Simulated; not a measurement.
# Li2Ti4O8, r2SCAN: a self-consistent calculation at fixed positions

Program: an electronic-structure code (development build), plane waves with its own PAW datasets. The cell is strained, with displaced atoms. It was generated, and needn't be a real material.

## Input

Lengths are in Å, energies in eV and positions fractional. Keys for the starting density, mixing and convergence are left out.

```yaml
crystal:
  lattice:
    - [0.014388, 4.181832, 4.205315]
    - [4.162491, -0.009036, 4.22874]
    - [4.161105, 4.203871, -0.00765]
  atoms:
    - { symbol: Li, position: [0.999308, 0.997553, 0.006589] }
    - { symbol: Li, position: [0.252127, 0.24408, 0.247009] }
    - { symbol: Ti, position: [0.626049, 0.616328, 0.636351] }
    - { symbol: Ti, position: [0.135401, 0.608588, 0.638618] }
    - { symbol: Ti, position: [0.638168, 0.617652, 0.114219] }
    - { symbol: Ti, position: [0.630587, 0.117752, 0.621594] }
    - { symbol: O, position: [0.378196, 0.393227, 0.390148] }
    - { symbol: O, position: [0.403891, 0.861634, 0.869327] }
    - { symbol: O, position: [0.39255, 0.385527, 0.830343] }
    - { symbol: O, position: [0.848758, 0.427031, 0.869182] }
    - { symbol: O, position: [0.833457, 0.387239, 0.382709] }
    - { symbol: O, position: [0.865701, 0.861241, 0.862647] }
    - { symbol: O, position: [0.392159, 0.827977, 0.392823] }
    - { symbol: O, position: [0.864115, 0.855786, 0.421379] }
kpoints:
  mp_grid: { grid: [4, 4, 4], shift: [0.5, 0.0, 0.0] }
magnetization:
  spin_polarized: false
scf:
  occupations: { method: fermi_dirac }
  lower_state_search: "off"
hamiltonian:
  pseudopotentials: { kind: paw }
  xc: r2scan
basis:
  ecutwfc: 500
```

## Result

- Free energy: -14998.7019 eV per cell, -1071.3358 eV per atom (its zero depends on the PAW datasets)
- Energy extrapolated to zero smearing: -14998.6203 eV per cell
- Valence electrons: 102
- k-points at the start of the run: 32
- Spin: not polarised

Electrons near each atom are the smooth valence density's integral over a sphere (radii in Å: Li 1.40, Ti 1.40, O 0.95). The spheres may overlap, only waves up to 11 Å⁻¹ are summed, and the values aren't ionic charges.

| Atom | Electrons |
|---|---|
| Li 1 | 3.32 |
| Li 2 | 3.27 |
| Ti 3 | 11.89 |
| Ti 4 | 11.99 |
| Ti 5 | 12.06 |
| Ti 6 | 11.81 |
| O 7 | 5.79 |
| O 8 | 5.79 |
| O 9 | 5.85 |
| O 10 | 5.89 |
| O 11 | 5.81 |
| O 12 | 5.80 |
| O 13 | 5.78 |
| O 14 | 5.80 |

Long-wave Fourier components of the smooth valence density, as its integral over the cell times exp(-iG·r), in electrons:

| h k l | d, Å | Re | Im |
|---|---|---|---|
| 0 1 0 | 4.852 | -16.3 | 14.5 |
| 0 0 1 | 4.850 | -13.4 | 16.0 |
| 1 1 1 | 4.838 | -14.9 | -15.4 |
| 1 0 0 | 4.816 | -14.5 | 15.0 |
| 1 1 0 | 4.221 | 0.14 | 0.00 |
| 1 0 1 | 4.197 | 0.71 | -0.11 |
| 0 1 1 | 4.155 | -1.65 | 0.03 |
| 0 1 -1 | 2.987 | 4.84 | 1.97 |
| 1 2 1 | 2.966 | 4.93 | 1.44 |
| 2 1 1 | 2.965 | 4.54 | -0.29 |
| 1 1 2 | 2.957 | 4.75 | -0.76 |
| 1 0 -1 | 2.955 | 4.65 | 1.62 |
| 1 -1 0 | 2.948 | 5.00 | -0.51 |
| 1 2 0 | 2.547 | 9.84 | 10.1 |

This state isn't known to be the ground state.
